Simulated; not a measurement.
# Au6Sn6K2, r2SCAN: a self-consistent calculation at fixed positions

Program: an electronic-structure code (development build), plane waves with its own PAW datasets. The cell is strained, with displaced atoms. It was generated, and needn't be a real material.

## Input

Lengths are in Å, energies in eV and positions fractional. Keys for the starting density, mixing and convergence are left out.

```yaml
crystal:
  lattice:
    - [4.578311, 0.043188, 0.048753]
    - [0.070958, 7.666194, -0.043343]
    - [0.096959, -0.052465, 9.129753]
  atoms:
    - { symbol: Au, position: [0.254466, 0.256496, 0.071956] }
    - { symbol: Au, position: [0.746603, 0.746216, 0.93154] }
    - { symbol: Au, position: [0.245456, 0.548678, 0.577361] }
    - { symbol: Au, position: [0.263162, 0.959908, 0.580646] }
    - { symbol: Au, position: [0.746397, 0.450068, 0.426491] }
    - { symbol: Au, position: [0.76358, 0.0457, 0.419925] }
    - { symbol: Sn, position: [0.238097, 0.247967, 0.392378] }
    - { symbol: Sn, position: [0.762322, 0.760127, 0.616366] }
    - { symbol: Sn, position: [0.255967, 0.538029, 0.877352] }
    - { symbol: Sn, position: [0.258924, 0.968332, 0.882798] }
    - { symbol: Sn, position: [0.768446, 0.455809, 0.124688] }
    - { symbol: Sn, position: [0.735491, 0.040055, 0.111386] }
    - { symbol: K, position: [0.251341, 0.740598, 0.27565] }
    - { symbol: K, position: [0.736743, 0.253968, 0.734869] }
kpoints:
  mp_grid: { grid: [4, 3, 2], shift: [0.5, 0.0, 0.0] }
magnetization:
  spin_polarized: false
scf:
  occupations: { method: fermi_dirac }
  lower_state_search: "off"
hamiltonian:
  pseudopotentials: { kind: paw }
  xc: r2scan
basis:
  ecutwfc: 500
```

## Result

- Free energy: -118301.0593 eV per cell, -8450.0757 eV per atom (its zero depends on the PAW datasets)
- Energy extrapolated to zero smearing: -118300.9877 eV per cell
- Valence electrons: 216
- k-points at the start of the run: 12
- Spin: not polarised

Electrons near each atom are the smooth valence density's integral over a sphere (radii in Å: Au 1.40, Sn 1.40, K 1.40). The spheres may overlap, only waves up to 11 Å⁻¹ are summed, and the values aren't ionic charges.

| Atom | Electrons |
|---|---|
| Au 1 | 18.01 |
| Au 2 | 17.97 |
| Au 3 | 17.99 |
| Au 4 | 17.99 |
| Au 5 | 17.99 |
| Au 6 | 17.98 |
| Sn 7 | 12.30 |
| Sn 8 | 12.28 |
| Sn 9 | 12.26 |
| Sn 10 | 12.27 |
| Sn 11 | 12.28 |
| Sn 12 | 12.27 |
| K 13 | 7.89 |
| K 14 | 7.90 |

Long-wave Fourier components of the smooth valence density, as its integral over the cell times exp(-iG·r), in electrons:

| h k l | d, Å | Re | Im |
|---|---|---|---|
| 0 0 1 | 9.128 | -14.7 | 0.94 |
| 0 1 0 | 7.665 | -0.26 | -1.87 |
| 0 1 -1 | 5.904 | 31.0 | -1.00 |
| 0 1 1 | 5.836 | -31.7 | 0.96 |
| 1 0 0 | 4.577 | -0.35 | -0.11 |
| 0 0 2 | 4.564 | 47.2 | -0.15 |
| 1 0 1 | 4.127 | 14.5 | -1.28 |
| 1 0 -1 | 4.057 | -19.2 | 2.90 |
| 1 1 0 | 3.963 | -12.4 | 0.75 |
| 0 1 -2 | 3.942 | 2.63 | -1.02 |
| 0 1 2 | 3.901 | -0.53 | -1.07 |
| 1 -1 0 | 3.897 | 8.11 | 0.98 |
| 0 2 0 | 3.832 | 22.0 | 0.11 |
| 1 1 1 | 3.652 | -21.0 | -0.41 |

This state isn't known to be the ground state.
